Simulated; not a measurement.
# Ir6Hf2B8, PBEsol: a self-consistent calculation at fixed positions

Program: an electronic-structure code (development build), plane waves with its own PAW datasets. The cell is disordered. It was generated, and needn't be a real material.

## Input

Lengths are in Å, energies in eV and positions fractional. Keys for the starting density, mixing and convergence are left out.

```yaml
crystal:
  lattice:
    - [5.523314, 0.076421, 1.412676]
    - [-1.212004, 5.184475, 0.63855]
    - [-0.9666, 1.239099, 6.532301]
  atoms:
    - { symbol: Ir, position: [0.036843, 0.427414, 0.718747] }
    - { symbol: Ir, position: [0.669644, 0.415174, 0.048949] }
    - { symbol: Ir, position: [0.059762, 0.33358, 0.215677] }
    - { symbol: Ir, position: [0.704523, 0.011261, 0.794444] }
    - { symbol: Ir, position: [0.393085, 0.827173, 0.607737] }
    - { symbol: Ir, position: [0.555861, 0.422473, 0.591509] }
    - { symbol: Hf, position: [0.493691, 0.781519, 0.215967] }
    - { symbol: Hf, position: [0.974539, 0.75726, 0.331176] }
    - { symbol: B, position: [0.240635, 0.736082, 0.962979] }
    - { symbol: B, position: [0.272865, 0.116551, 0.071932] }
    - { symbol: B, position: [0.104145, 0.029415, 0.877342] }
    - { symbol: B, position: [0.383985, 0.146464, 0.311263] }
    - { symbol: B, position: [0.219925, 0.258562, 0.504368] }
    - { symbol: B, position: [0.725358, 0.13649, 0.448975] }
    - { symbol: B, position: [0.354929, 0.466048, 0.887564] }
    - { symbol: B, position: [0.869521, 0.099343, 0.04793] }
kpoints:
  mp_grid: { grid: [3, 4, 3], shift: [0.0, 0.5, 0.0] }
magnetization:
  spin_polarized: false
scf:
  occupations: { method: fermi_dirac }
  lower_state_search: "off"
hamiltonian:
  pseudopotentials: { kind: paw }
  xc: pbesol
basis:
  ecutwfc: 420
```

## Result

- Free energy: -103208.4524 eV per cell, -6450.5283 eV per atom (its zero depends on the PAW datasets)
- Energy extrapolated to zero smearing: -103208.3316 eV per cell
- Valence electrons: 178
- k-points at the start of the run: 18
- Spin: not polarised

Electrons near each atom are the smooth valence density's integral over a sphere (radii in Å: Ir 1.40, Hf 1.40, B 1.15). The spheres may overlap, only waves up to 11 Å⁻¹ are summed, and the values aren't ionic charges.

| Atom | Electrons |
|---|---|
| Ir 1 | 16.39 |
| Ir 2 | 16.17 |
| Ir 3 | 16.56 |
| Ir 4 | 16.34 |
| Ir 5 | 16.53 |
| Ir 6 | 16.30 |
| Hf 7 | 24.42 |
| Hf 8 | 24.21 |
| B 9 | 2.95 |
| B 10 | 3.26 |
| B 11 | 3.01 |
| B 12 | 3.20 |
| B 13 | 2.93 |
| B 14 | 2.85 |
| B 15 | 3.22 |
| B 16 | 3.31 |

Long-wave Fourier components of the smooth valence density, as its integral over the cell times exp(-iG·r), in electrons:

| h k l | d, Å | Re | Im |
|---|---|---|---|
| 0 0 1 | 6.254 | -7.01 | -16.8 |
| 1 0 0 | 5.527 | -8.54 | 8.78 |
| 0 1 0 | 4.940 | -11.9 | 16.3 |
| 0 1 1 | 4.782 | 26.2 | -14.2 |
| 1 0 1 | 4.552 | -5.65 | 0.72 |
| 1 -1 0 | 4.177 | -17.2 | 15.7 |
| 1 0 -1 | 3.825 | 2.22 | 19.3 |
| 1 -1 -1 | 3.776 | 8.32 | 21.2 |
| 1 1 1 | 3.475 | -9.62 | -2.79 |
| 0 1 -1 | 3.345 | -22.8 | -13.3 |
| 1 1 0 | 3.331 | -2.76 | -12.2 |
| 1 -1 1 | 3.233 | -7.33 | -0.73 |
| 0 1 2 | 3.200 | -19.5 | 0.74 |
| 0 0 2 | 3.127 | -33.2 | -17.2 |

This state isn't known to be the ground state.
